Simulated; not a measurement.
# SrO6GeTe, PBE: a self-consistent calculation at fixed positions

Program: an electronic-structure code (development build), plane waves with its own PAW datasets. The cell is strained, with displaced atoms. It was generated, and needn't be a real material.

## Input

Lengths are in Å, energies in eV and positions fractional. Keys for the starting density, mixing and convergence are left out.

```yaml
crystal:
  lattice:
    - [2.54876, 4.408618, 0.021716]
    - [-2.575199, 4.423883, 0.0097]
    - [0.012818, 0.019349, 5.448263]
  atoms:
    - { symbol: Sr, position: [0.00177, 0.000675, 0.996871] }
    - { symbol: O, position: [0.362405, 0.635488, 0.309228] }
    - { symbol: O, position: [0.00348, 0.370257, 0.3074] }
    - { symbol: O, position: [0.627299, 0.995191, 0.310405] }
    - { symbol: O, position: [0.99404, 0.606399, 0.693197] }
    - { symbol: O, position: [0.607505, 0.393393, 0.684273] }
    - { symbol: O, position: [0.390598, 0.977252, 0.679274] }
    - { symbol: Ge, position: [0.673319, 0.662125, 0.500584] }
    - { symbol: Te, position: [0.325915, 0.346401, 0.497699] }
kpoints:
  mp_grid: { grid: [4, 4, 4], shift: [0.5, 0.0, 0.5] }
magnetization:
  spin_polarized: false
scf:
  occupations: { method: fermi_dirac }
  lower_state_search: "off"
hamiltonian:
  pseudopotentials: { kind: paw }
  xc: pbe
basis:
  ecutwfc: 420
```

## Result

- Free energy: -18224.3190 eV per cell, -2024.9243 eV per atom (its zero depends on the PAW datasets)
- Energy extrapolated to zero smearing: -18224.3190 eV per cell
- Valence electrons: 76
- k-points at the start of the run: 32
- Spin: not polarised

Electrons near each atom are the smooth valence density's integral over a sphere (radii in Å: Sr 1.40, O 0.95, Ge 1.40, Te 1.40). The spheres may overlap, only waves up to 11 Å⁻¹ are summed, and the values aren't ionic charges.

| Atom | Electrons |
|---|---|
| Sr 1 | 7.99 |
| O 2 | 5.80 |
| O 3 | 5.80 |
| O 4 | 5.77 |
| O 5 | 5.84 |
| O 6 | 5.84 |
| O 7 | 5.79 |
| Ge 8 | 14.69 |
| Te 9 | 15.52 |

Long-wave Fourier components of the smooth valence density, as the integral over the cell of the density times exp(-iG·r), in electrons:

| h k l | d, Å | Re | Im |
|---|---|---|---|
| 0 0 1 | 5.448 | -30.1 | -0.25 |
| 0 1 0 | 4.444 | -10.8 | 0.93 |
| 1 0 0 | 4.420 | -8.79 | -0.77 |
| 1 1 0 | 4.416 | -9.43 | -0.22 |
| 1 0 1 | 3.446 | 16.2 | -0.56 |
| 0 1 -1 | 3.444 | 18.4 | 0.35 |
| 1 1 1 | 3.443 | 17.5 | 0.07 |
| 0 1 1 | 3.443 | 17.1 | -1.56 |
| 1 0 -1 | 3.420 | 17.3 | 0.70 |
| 1 1 -1 | 3.419 | 16.0 | 0.34 |
| 0 0 2 | 2.724 | 3.54 | -0.26 |
| 1 -1 0 | 2.562 | 8.70 | 1.72 |
| 1 2 0 | 2.559 | 10.2 | -0.86 |
| 2 1 0 | 2.546 | 8.61 | -1.60 |

This state isn't known to be the ground state.
